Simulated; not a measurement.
# Ca2Be2As2, a composed functional: a self-consistent calculation at fixed positions

Program: an electronic-structure code (development build), plane waves with its own PAW datasets. The cell is a known structure type with other elements put in, then strained and with its atoms displaced. It was generated, and needn't be a real material.

## Input

Lengths are in Å, energies in eV and positions fractional. Keys for the starting density, mixing and convergence are left out.

```yaml
crystal:
  lattice:
    - [3.934797, 0.008899, 0.041601]
    - [-1.959691, 3.347561, -0.019295]
    - [0.097447, 0.004073, 9.254437]
  atoms:
    - { symbol: Ca, position: [0.019305, 0.031943, 0.004482] }
    - { symbol: Ca, position: [0.956166, 0.978431, 0.50096] }
    - { symbol: Be, position: [0.332792, 0.618317, 0.752147] }
    - { symbol: Be, position: [0.726054, 0.345734, 0.257342] }
    - { symbol: As, position: [0.302411, 0.631444, 0.23831] }
    - { symbol: As, position: [0.668802, 0.301193, 0.752457] }
kpoints:
  mp_grid: { grid: [5, 5, 2], shift: [0.5, 0.5, 0.5] }
magnetization:
  spin_polarized: false
scf:
  occupations: { method: gaussian, width: 0.0115 }
  lower_state_search: "off"
hamiltonian:
  pseudopotentials: { kind: paw }
  xc: { exchange: r2scan, correlation: pbe }
basis:
  ecutwfc: 500
```

## Result

- Free energy: -13562.3407 eV per cell, -2260.3901 eV per atom (its zero depends on the PAW datasets)
- Energy extrapolated to zero smearing: -13562.3406 eV per cell
- Valence electrons: 54
- k-points at the start of the run: 25
- Spin: not polarised

Electrons near each atom are the smooth valence density's integral over a sphere (radii in Å: Ca 1.40, Be 1.31, As 1.40). The spheres may overlap, only waves up to 11 Å⁻¹ are summed, and the values aren't ionic charges.

| Atom | Electrons |
|---|---|
| Ca 1 | 8.41 |
| Ca 2 | 8.38 |
| Be 3 | 2.01 |
| Be 4 | 2.14 |
| As 5 | 14.34 |
| As 6 | 14.28 |

Long-wave Fourier components of the smooth valence density, as its integral over the cell times exp(-iG·r), in electrons:

| h k l | d, Å | Re | Im |
|---|---|---|---|
| 0 0 1 | 9.253 | 1.21 | -0.17 |
| 0 0 2 | 4.626 | -12.4 | -1.80 |
| 1 0 0 | 3.400 | 2.60 | 0.20 |
| 1 -1 0 | 3.386 | -1.20 | 3.13 |
| 0 1 0 | 3.352 | 0.14 | -2.84 |
| 1 0 1 | 3.211 | -18.1 | -5.15 |
| 1 -1 1 | 3.198 | 15.5 | -1.61 |
| 1 0 -1 | 3.172 | 17.7 | -0.84 |
| 1 -1 -1 | 3.162 | -16.2 | 2.13 |
| 0 1 1 | 3.152 | 15.9 | 2.05 |
| 0 1 -1 | 3.151 | -17.1 | -5.01 |
| 0 0 3 | 3.084 | -2.67 | -0.61 |
| 1 0 2 | 2.764 | 16.5 | 1.30 |
| 1 -1 2 | 2.756 | 23.2 | -0.18 |

This state isn't known to be the ground state.
